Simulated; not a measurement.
# Cr2F6, r2SCAN +U: a self-consistent calculation at fixed positions

Program: an electronic-structure code (development build), plane waves with its own PAW datasets. The cell matches entry 2102659 of the Crystallography Open Database, at 1.035 times its volume per atom.

## Input

Lengths are in Å, energies in eV and positions fractional. Keys for the starting density, mixing and convergence are left out.

```yaml
crystal:
  lattice:
    - [2.33990189, 1.35094753, 4.43822212]
    - [-2.33990189, 1.35094753, 4.43822212]
    - [0.0, -2.70188494, 4.43822212]
  atoms:
    - { symbol: Cr, position: [0.0, 0.0, 0.0], spin: 3.0 }
    - { symbol: Cr, position: [0.5, 0.5, 0.5], spin: 3.0 }
    - { symbol: F, position: [0.909, 0.591, 0.25], spin: 0.0 }
    - { symbol: F, position: [0.25, 0.909, 0.591], spin: 0.0 }
    - { symbol: F, position: [0.591, 0.25, 0.909], spin: 0.0 }
    - { symbol: F, position: [0.091, 0.409, 0.75], spin: 0.0 }
    - { symbol: F, position: [0.75, 0.091, 0.409], spin: 0.0 }
    - { symbol: F, position: [0.409, 0.75, 0.091], spin: 0.0 }
kpoints:
  mp_grid: { grid: [5, 5, 5], shift: [0.0, 0.0, 0.0] }
magnetization:
  spin_polarized: true
scf:
  occupations: { method: fermi_dirac, width: 0.0328 }
hamiltonian:
  pseudopotentials: { kind: paw }
  xc: r2scan
  hubbard:
    projectors: all-electron-ortho-atomic
    sites: [{ species: Cr, l: d, u_eff: 2.64 }]
basis:
  ecutwfc: 500
```

## Result

- Free energy: -11628.6523 eV per cell, -1453.5815 eV per atom (its zero depends on the PAW datasets)
- Energy extrapolated to zero smearing: -11628.6523 eV per cell
- Valence electrons: 70
- k-points at the start of the run: 19
- Spin: collinear
- Total spin moment of the cell: about 6.0 μB

Electrons near each atom are the smooth valence density's integral over a sphere (radii in Å: Cr 1.40, F 0.96). The spheres may overlap, only waves up to 11 Å⁻¹ are summed, and the values aren't ionic charges. The spin moments are the program's own, from other spheres that don't overlap.

| Atom | Electrons | Spin moment, μB |
|---|---|---|
| Cr 1 | 14.27 | 2.42 |
| Cr 2 | 14.27 | 2.42 |
| F 3 | 6.81 | 0.02 |
| F 4 | 6.81 | 0.02 |
| F 5 | 6.81 | 0.02 |
| F 6 | 6.81 | 0.02 |
| F 7 | 6.81 | 0.02 |
| F 8 | 6.81 | 0.02 |

Long-wave Fourier components of the smooth valence density, as its integral over the cell times exp(-iG·r), in electrons:

| h k l | d, Å | Re | Im |
|---|---|---|---|
| 1 1 0 | 3.462 | 20.7 | 0.00 |
| 0 1 1 | 3.462 | 20.7 | 0.00 |
| 1 0 1 | 3.462 | 20.7 | 0.00 |
| 1 2 1 | 2.572 | 15.7 | 0.00 |
| 2 1 1 | 2.572 | 15.7 | 0.00 |
| 1 1 2 | 2.572 | 15.7 | 0.00 |
| 0 1 -1 | 2.340 | 1.46 | 0.00 |
| 1 0 -1 | 2.340 | 1.46 | 0.00 |
| 1 -1 0 | 2.340 | 1.46 | 0.00 |
| 2 2 2 | 2.219 | -12.0 | 0.00 |
| 1 2 0 | 2.070 | 21.6 | 0.00 |
| 2 1 0 | 2.070 | -21.6 | 0.00 |
| 0 1 2 | 2.070 | 21.6 | 0.00 |
| 0 2 1 | 2.070 | -21.6 | 0.00 |

This state isn't known to be the ground state.
